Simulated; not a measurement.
# F6NaBiCs2, PBE: a self-consistent calculation at fixed positions

Program: an electronic-structure code (development build), plane waves with its own PAW datasets. The cell is a slab in vacuum. It was generated, and needn't be a real material.

## Input

Lengths are in Å, energies in eV and positions fractional. Keys for the starting density, mixing and convergence are left out.

```yaml
crystal:
  lattice:
    - [6.459816, 0.0, 0.0]
    - [-3.153851, -5.327655, 0.0]
    - [0.0, 0.0, 14.904209]
  atoms:
    - { symbol: F, position: [0.465338, 0.026053, 0.298715] }
    - { symbol: F, position: [0.923324, 0.506049, 0.294468] }
    - { symbol: F, position: [0.115893, 0.368372, 0.127609] }
    - { symbol: F, position: [0.643183, 0.889025, 0.128668] }
    - { symbol: F, position: [0.936903, 0.019193, 0.290424] }
    - { symbol: F, position: [0.633751, 0.372286, 0.133651] }
    - { symbol: Na, position: [0.468668, 0.541023, 0.039546] }
    - { symbol: Bi, position: [0.784276, 0.20777, 0.21124] }
    - { symbol: Cs, position: [0.117327, 0.851996, 0.132146] }
    - { symbol: Cs, position: [0.450693, 0.545975, 0.29884] }
kpoints:
  mp_grid: { grid: [3, 4, 1], shift: [0.0, 0.0, 0.0] }
magnetization:
  spin_polarized: false
scf:
  occupations: { method: fermi_dirac }
  lower_state_search: "off"
hamiltonian:
  pseudopotentials: { kind: paw }
  xc: pbe
basis:
  ecutwfc: 420
```

## Result

- Free energy: -30081.3633 eV per cell, -3008.1363 eV per atom (its zero depends on the PAW datasets)
- Energy extrapolated to zero smearing: -30081.3621 eV per cell
- Valence electrons: 84
- k-points at the start of the run: 7
- Spin: not polarised

Electrons near each atom are the smooth valence density's integral over a sphere (radii in Å: F 0.96, Na 1.40, Bi 1.40, Cs 1.40). The spheres may overlap, only waves up to 11 Å⁻¹ are summed, and the values aren't ionic charges.

| Atom | Electrons |
|---|---|
| F 1 | 6.68 |
| F 2 | 6.74 |
| F 3 | 6.70 |
| F 4 | 6.74 |
| F 5 | 6.68 |
| F 6 | 6.74 |
| Na 7 | 8.24 |
| Bi 8 | 13.05 |
| Cs 9 | 6.70 |
| Cs 10 | 6.70 |

Long-wave Fourier components of the smooth valence density, as its integral over the cell times exp(-iG·r), in electrons:

| h k l | d, Å | Re | Im |
|---|---|---|---|
| 0 0 1 | 14.904 | 23.5 | -66.2 |
| 0 0 2 | 7.452 | -29.7 | -22.8 |
| 1 0 0 | 5.559 | -4.45 | 13.9 |
| 1 -1 0 | 5.489 | -5.51 | 10.4 |
| 0 1 0 | 5.328 | -4.04 | -9.67 |
| 1 0 1 | 5.208 | 8.45 | 0.84 |
| 1 0 -1 | 5.208 | -19.7 | 2.87 |
| 1 -1 1 | 5.151 | 11.2 | 15.2 |
| 1 -1 -1 | 5.151 | -2.98 | -4.65 |
| 0 1 1 | 5.017 | -17.5 | -2.85 |
| 0 1 -1 | 5.017 | 3.57 | 0.29 |
| 0 0 3 | 4.968 | -2.30 | 3.36 |
| 1 0 2 | 4.456 | -3.94 | -11.4 |
| 1 0 -2 | 4.456 | -14.1 | -14.5 |

This state isn't known to be the ground state.
